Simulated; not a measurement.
# Te2Pt2Na2, r2SCAN: a self-consistent calculation at fixed positions

Program: an electronic-structure code (development build), plane waves with its own PAW datasets. The cell is a known structure type with other elements put in, then strained and with its atoms displaced. It was generated, and needn't be a real material.

## Input

Lengths are in Å, energies in eV and positions fractional. Keys for the starting density, mixing and convergence are left out.

```yaml
crystal:
  lattice:
    - [4.663471, 0.013699, 0.024246]
    - [-2.319872, 3.896869, -0.042593]
    - [0.045035, -0.065353, 8.615435]
  atoms:
    - { symbol: Te, position: [0.3044, 0.628898, 0.722542] }
    - { symbol: Te, position: [0.659029, 0.33684, 0.243885] }
    - { symbol: Pt, position: [0.401353, 0.720148, 0.241281] }
    - { symbol: Pt, position: [0.679282, 0.330027, 0.755215] }
    - { symbol: Na, position: [0.026334, 0.927245, 0.020176] }
    - { symbol: Na, position: [0.001201, 0.070585, 0.534647] }
kpoints:
  mp_grid: { grid: [5, 5, 2], shift: [0.5, 0.5, 0.5] }
magnetization:
  spin_polarized: false
scf:
  occupations: { method: fermi_dirac }
  lower_state_search: "off"
hamiltonian:
  pseudopotentials: { kind: paw }
  xc: r2scan
basis:
  ecutwfc: 500
```

## Result

- Free energy: -42042.6427 eV per cell, -7007.1071 eV per atom (its zero depends on the PAW datasets)
- Energy extrapolated to zero smearing: -42042.5704 eV per cell
- Valence electrons: 86
- k-points at the start of the run: 25
- Spin: not polarised

Electrons near each atom are the smooth valence density's integral over a sphere (radii in Å: Te 1.40, Pt 1.40, Na 1.40). The spheres may overlap, only waves up to 11 Å⁻¹ are summed, and the values aren't ionic charges.

| Atom | Electrons |
|---|---|
| Te 1 | 14.20 |
| Te 2 | 14.25 |
| Pt 3 | 17.06 |
| Pt 4 | 16.98 |
| Na 5 | 8.23 |
| Na 6 | 8.29 |

Long-wave Fourier components of the smooth valence density, as its integral over the cell times exp(-iG·r), in electrons:

| h k l | d, Å | Re | Im |
|---|---|---|---|
| 0 0 1 | 8.614 | -0.35 | 0.58 |
| 0 0 2 | 4.307 | -37.0 | -10.7 |
| 1 0 0 | 4.014 | -12.4 | 1.95 |
| 1 -1 0 | 3.993 | -11.2 | 0.08 |
| 0 1 0 | 3.903 | -9.55 | 0.07 |
| 1 -1 1 | 3.646 | 0.92 | -10.4 |
| 1 0 1 | 3.640 | -0.09 | 8.80 |
| 1 0 -1 | 3.637 | -0.55 | -6.85 |
| 1 -1 -1 | 3.599 | -1.75 | -7.27 |
| 0 1 -1 | 3.576 | -6.80 | 9.65 |
| 0 1 1 | 3.535 | 8.37 | -0.15 |
| 1 -1 2 | 2.953 | 33.2 | -3.72 |
| 1 0 2 | 2.938 | 29.3 | -6.50 |
| 1 0 -2 | 2.935 | 37.1 | -1.84 |

This state isn't known to be the ground state.
